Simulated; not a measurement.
# Ge4Ni2Tb2, PBE: a self-consistent calculation at fixed positions

Program: an electronic-structure code (development build), plane waves with its own PAW datasets. The cell is strained, with displaced atoms. It was generated, and needn't be a real material.

## Input

Lengths are in Å, energies in eV and positions fractional. Keys for the starting density, mixing and convergence are left out.

```yaml
crystal:
  lattice:
    - [4.012296, 2.6e-05, 1.5e-05]
    - [2.006096, -7.989098, 0.000108]
    - [-1.5e-05, 5.0e-05, -3.93732]
  atoms:
    - { symbol: Ge, position: [0.48538, 0.10467, 0.774661] }
    - { symbol: Ge, position: [0.513815, 0.897386, 0.274577] }
    - { symbol: Ge, position: [0.665469, 0.508911, 0.707277] }
    - { symbol: Ge, position: [0.216619, 0.507663, 0.303255] }
    - { symbol: Ni, position: [0.317234, 0.404717, 0.804177] }
    - { symbol: Ni, position: [0.68452, 0.641653, 0.26839] }
    - { symbol: Tb, position: [0.208459, 0.780759, 0.730647] }
    - { symbol: Tb, position: [0.862761, 0.219999, 0.289162] }
kpoints:
  mp_grid: { grid: [5, 3, 5], shift: [0.0, 0.5, 0.0] }
magnetization:
  spin_polarized: true
scf:
  occupations: { method: gaussian, width: 0.0198 }
hamiltonian:
  pseudopotentials: { kind: paw }
  xc: pbe
basis:
  ecutwfc: 420
```

## Result

- Free energy: -48746.0637 eV per cell, -6093.2580 eV per atom (its zero depends on the PAW datasets)
- Energy extrapolated to zero smearing: -48746.0629 eV per cell
- Valence electrons: 130
- k-points at the start of the run: 38
- Spin: collinear
- Total spin moment of the cell: about 11.9 μB

Electrons near each atom are the smooth valence density's integral over a sphere (radii in Å: Ge 1.40, Ni 1.38, Tb 1.40). The spheres may overlap, only waves up to 11 Å⁻¹ are summed, and the values aren't ionic charges. The spin moments are the program's own, from other spheres that don't overlap.

| Atom | Electrons | Spin moment, μB |
|---|---|---|
| Ge 1 | 13.18 | -0.02 |
| Ge 2 | 13.57 | -0.01 |
| Ge 3 | 14.63 | -0.01 |
| Ge 4 | 13.98 | -0.01 |
| Ni 5 | 18.99 | 0.03 |
| Ni 6 | 18.79 | 0.02 |
| Tb 7 | 17.11 | 5.84 |
| Tb 8 | 16.87 | 5.87 |

Long-wave Fourier components of the smooth valence density, as its integral over the cell times exp(-iG·r), in electrons:

| h k l | d, Å | Re | Im |
|---|---|---|---|
| 0 1 0 | 7.989 | -23.8 | 4.92 |
| 0 2 0 | 3.995 | 4.53 | -3.00 |
| 0 0 1 | 3.937 | -8.33 | -0.18 |
| 1 0 0 | 3.892 | -25.1 | -4.15 |
| 1 1 0 | 3.892 | 0.71 | -3.29 |
| 0 1 -1 | 3.532 | -4.37 | -2.41 |
| 0 1 1 | 3.532 | 9.14 | -7.29 |
| 1 -1 0 | 3.205 | -4.71 | 9.03 |
| 1 2 0 | 3.205 | 11.3 | -7.45 |
| 0 2 -1 | 2.804 | 14.5 | -3.17 |
| 0 2 1 | 2.804 | -14.2 | 10.9 |
| 1 1 -1 | 2.768 | 18.5 | -3.43 |
| 1 0 -1 | 2.768 | -29.4 | 4.80 |
| 1 0 1 | 2.768 | 24.2 | -15.8 |

This state isn't known to be the ground state. An open f shell has many self-consistent states, and a run often ends in a higher one.
